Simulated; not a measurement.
# Br2Ba2Cl2, a composed functional: a self-consistent calculation at fixed positions

Program: an electronic-structure code (development build), plane waves with its own PAW datasets. The cell is a known structure type with other elements put in, then strained and with its atoms displaced. It was generated, and needn't be a real material.

## Input

Lengths are in Å, energies in eV and positions fractional. Keys for the starting density, mixing and convergence are left out.

```yaml
crystal:
  lattice:
    - [4.861236, -0.023224, 0.004536]
    - [-0.023224, 4.827104, 0.025763]
    - [0.007472, 0.042439, 7.961619]
  atoms:
    - { symbol: Br, position: [0.230634, 0.199064, 0.674452] }
    - { symbol: Br, position: [0.774048, 0.747887, 0.350568] }
    - { symbol: Ba, position: [0.279376, 0.235111, 0.249707] }
    - { symbol: Ba, position: [0.776817, 0.790029, 0.810263] }
    - { symbol: Cl, position: [0.757778, 0.216851, 0.967305] }
    - { symbol: Cl, position: [0.277692, 0.734766, 0.972159] }
kpoints:
  mp_grid: { grid: [2, 2, 1], shift: [0, 0, 0] }
magnetization:
  spin_polarized: false
scf:
  occupations: { method: fermi_dirac }
hamiltonian:
  pseudopotentials: { kind: paw }
  xc: { preset: r2scan0, exx: 0.086 }
basis:
  ecutwfc: 500
```

## Result

The hybrid ran on the mesh above. Its free energy and density were then corrected to a 4×4×3 mesh, by adding the change that an r2SCAN run showed between the two meshes.

- Free energy: -19695.7694 eV per cell, -3282.6282 eV per atom (its zero depends on the PAW datasets)
- Valence electrons: 48
- k-points at the start of the run: 4
- Spin: not polarised

Electrons near each atom are the smooth valence density's integral over a sphere (radii in Å: Br 1.40, Ba 1.40, Cl 1.28). The spheres may overlap, only waves up to 11 Å⁻¹ are summed, and the values aren't ionic charges.

| Atom | Electrons |
|---|---|
| Br 1 | 6.15 |
| Br 2 | 6.11 |
| Ba 3 | 7.27 |
| Ba 4 | 7.54 |
| Cl 5 | 6.42 |
| Cl 6 | 6.35 |

Long-wave Fourier components of the smooth valence density, as its integral over the cell times exp(-iG·r), in electrons:

| h k l | d, Å | Re | Im |
|---|---|---|---|
| 0 0 1 | 7.961 | 9.13 | 2.54 |
| 1 0 0 | 4.861 | 0.64 | 0.14 |
| 0 1 0 | 4.827 | 4.30 | 0.29 |
| 1 0 1 | 4.152 | -3.69 | 3.13 |
| 0 1 1 | 4.147 | -2.13 | 3.58 |
| 1 0 -1 | 4.145 | 1.77 | -0.22 |
| 0 1 -1 | 4.108 | 2.93 | -0.81 |
| 0 0 2 | 3.981 | -3.62 | 7.63 |
| 1 -1 0 | 3.442 | 7.40 | 0.07 |
| 1 1 0 | 3.409 | -6.57 | 1.40 |
| 1 -1 -1 | 3.166 | -7.67 | 3.94 |
| 1 -1 1 | 3.152 | -10.7 | 1.45 |
| 1 1 1 | 3.144 | 9.73 | 3.18 |
| 1 1 -1 | 3.123 | 8.84 | -0.64 |

This state isn't known to be the ground state.
